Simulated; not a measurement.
# Sn2Eu6H4, a composed functional: a self-consistent calculation at fixed positions

Program: an electronic-structure code (development build), plane waves with its own PAW datasets. The cell is a known structure type with other elements put in, then strained and with its atoms displaced. It was generated, and needn't be a real material.

## Input

Lengths are in Å, energies in eV and positions fractional. Keys for the starting density, mixing and convergence are left out.

```yaml
crystal:
  lattice:
    - [4.598533, 5.895694, 0.044656]
    - [4.642289, -5.929811, 0.04441]
    - [-0.052439, -0.000113, -5.470539]
  atoms:
    - { symbol: Sn, position: [0.687684, 0.298828, 0.759546] }
    - { symbol: Sn, position: [0.309006, 0.70182, 0.255673] }
    - { symbol: Eu, position: [0.096859, 0.915376, 0.751477] }
    - { symbol: Eu, position: [0.904194, 0.100138, 0.251885] }
    - { symbol: Eu, position: [0.583163, 0.78263, 0.782749] }
    - { symbol: Eu, position: [0.391926, 0.176139, 0.24919] }
    - { symbol: Eu, position: [0.815147, 0.586376, 0.245457] }
    - { symbol: Eu, position: [0.192327, 0.411266, 0.785974] }
    - { symbol: H, position: [0.142659, 0.157445, 0.015306] }
    - { symbol: H, position: [0.863642, 0.863172, 0.524722] }
    - { symbol: H, position: [0.845383, 0.829329, 0.008784] }
    - { symbol: H, position: [0.165905, 0.153107, 0.492831] }
kpoints:
  mp_grid: { grid: [3, 3, 4], shift: [0.0, 0.0, 0.0] }
magnetization:
  spin_polarized: false
scf:
  occupations: { method: gaussian, width: 0.1164 }
  lower_state_search: "off"
hamiltonian:
  pseudopotentials: { kind: paw }
  xc: { exchange: b88, correlation: none }
basis:
  ecutwfc: 420
```

## Result

- Free energy: -64154.2964 eV per cell, -5346.1914 eV per atom (its zero depends on the PAW datasets)
- Energy extrapolated to zero smearing: -64154.0316 eV per cell
- Valence electrons: 134
- k-points at the start of the run: 19
- Spin: not polarised

Electrons near each atom are the smooth valence density's integral over a sphere (radii in Å: Sn 1.40, Eu 1.40, H 0.66). The spheres may overlap, only waves up to 11 Å⁻¹ are summed, and the values aren't ionic charges.

| Atom | Electrons |
|---|---|
| Sn 1 | 12.23 |
| Sn 2 | 12.26 |
| Eu 3 | 14.79 |
| Eu 4 | 14.77 |
| Eu 5 | 14.72 |
| Eu 6 | 14.74 |
| Eu 7 | 14.71 |
| Eu 8 | 14.72 |
| H 9 | 0.74 |
| H 10 | 0.72 |
| H 11 | 0.72 |
| H 12 | 0.73 |

Long-wave Fourier components of the smooth valence density, as its integral over the cell times exp(-iG·r), in electrons:

| h k l | d, Å | Re | Im |
|---|---|---|---|
| 0 1 0 | 7.307 | 3.91 | -0.15 |
| 1 0 0 | 7.255 | 4.21 | -2.47 |
| 1 -1 0 | 5.913 | 8.00 | -0.36 |
| 0 0 1 | 5.470 | 6.69 | -0.70 |
| 1 1 0 | 4.620 | 5.50 | -5.12 |
| 0 1 -1 | 4.411 | 1.31 | 2.55 |
| 1 0 -1 | 4.400 | -4.36 | 1.72 |
| 0 1 1 | 4.347 | -6.18 | -1.67 |
| 1 0 1 | 4.336 | 1.83 | -1.91 |
| 1 -1 -1 | 4.016 | 12.1 | 0.87 |
| 1 -1 1 | 4.015 | -9.77 | 6.65 |
| 0 2 0 | 3.653 | -14.9 | -5.20 |
| 1 -2 0 | 3.635 | 21.0 | -3.67 |
| 2 0 0 | 3.627 | -15.0 | 1.71 |

A later search on this cell and these settings reached a state 1.2 meV per atom lower, so the state above isn't the ground state.
